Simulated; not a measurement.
# Bi4La2Mn2, PBE: a self-consistent calculation at fixed positions

Program: an electronic-structure code (development build), plane waves with its own PAW datasets. The cell is a known structure type with other elements put in, then strained and with its atoms displaced. It was generated, and needn't be a real material.

## Input

Lengths are in Å, energies in eV and positions fractional. Keys for the starting density, mixing and convergence are left out.

```yaml
crystal:
  lattice:
    - [4.443801, -0.029313, -0.023335]
    - [-0.029313, 4.522214, -0.013523]
    - [-0.050152, -0.029064, 9.692422]
  atoms:
    - { symbol: Bi, position: [0.269787, 0.283305, 0.827205] }
    - { symbol: Bi, position: [0.813185, 0.687851, 0.189857] }
    - { symbol: La, position: [0.722221, 0.742875, 0.767841] }
    - { symbol: La, position: [0.290532, 0.250647, 0.252839] }
    - { symbol: Bi, position: [0.721806, 0.237763, 0.503365] }
    - { symbol: Bi, position: [0.253032, 0.741407, 0.479117] }
    - { symbol: Mn, position: [0.736791, 0.248172, 0.007292] }
    - { symbol: Mn, position: [0.255445, 0.748824, 0.006364] }
kpoints:
  mp_grid: { grid: [4, 4, 2], shift: [0.5, 0.5, 0.0] }
magnetization:
  spin_polarized: false
scf:
  occupations: { method: fermi_dirac }
  lower_state_search: "off"
hamiltonian:
  pseudopotentials: { kind: paw }
  xc: pbe
basis:
  ecutwfc: 420
```

## Result

- Free energy: -69883.3303 eV per cell, -8735.4163 eV per atom (its zero depends on the PAW datasets)
- Energy extrapolated to zero smearing: -69883.1194 eV per cell
- Valence electrons: 112
- k-points at the start of the run: 16
- Spin: not polarised

Electrons near each atom are the smooth valence density's integral over a sphere (radii in Å: Bi 1.40, La 1.40, Mn 1.40). The spheres may overlap, only waves up to 11 Å⁻¹ are summed, and the values aren't ionic charges.

| Atom | Electrons |
|---|---|
| Bi 1 | 13.06 |
| Bi 2 | 13.07 |
| La 3 | 8.32 |
| La 4 | 8.41 |
| Bi 5 | 12.97 |
| Bi 6 | 12.98 |
| Mn 7 | 14.32 |
| Mn 8 | 14.31 |

Long-wave Fourier components of the smooth valence density, as its integral over the cell times exp(-iG·r), in electrons:

| h k l | d, Å | Re | Im |
|---|---|---|---|
| 0 0 1 | 9.692 | 13.6 | -3.46 |
| 0 0 2 | 4.846 | 19.2 | 3.73 |
| 0 1 0 | 4.522 | -6.56 | -0.62 |
| 1 0 0 | 4.443 | -3.62 | -0.89 |
| 0 1 -1 | 4.107 | -9.85 | -1.90 |
| 0 1 1 | 4.088 | 4.43 | 1.31 |
| 1 0 -1 | 4.055 | -3.18 | 3.85 |
| 1 0 1 | 4.023 | 5.90 | -4.69 |
| 0 1 -2 | 3.316 | -5.01 | -1.75 |
| 0 1 2 | 3.296 | 12.8 | -0.58 |
| 1 0 -2 | 3.292 | -17.3 | 2.54 |
| 1 0 2 | 3.258 | 11.5 | -4.08 |
| 0 0 3 | 3.231 | -12.2 | -2.58 |
| 1 -1 0 | 3.190 | -15.4 | -6.34 |

This state isn't known to be the ground state.
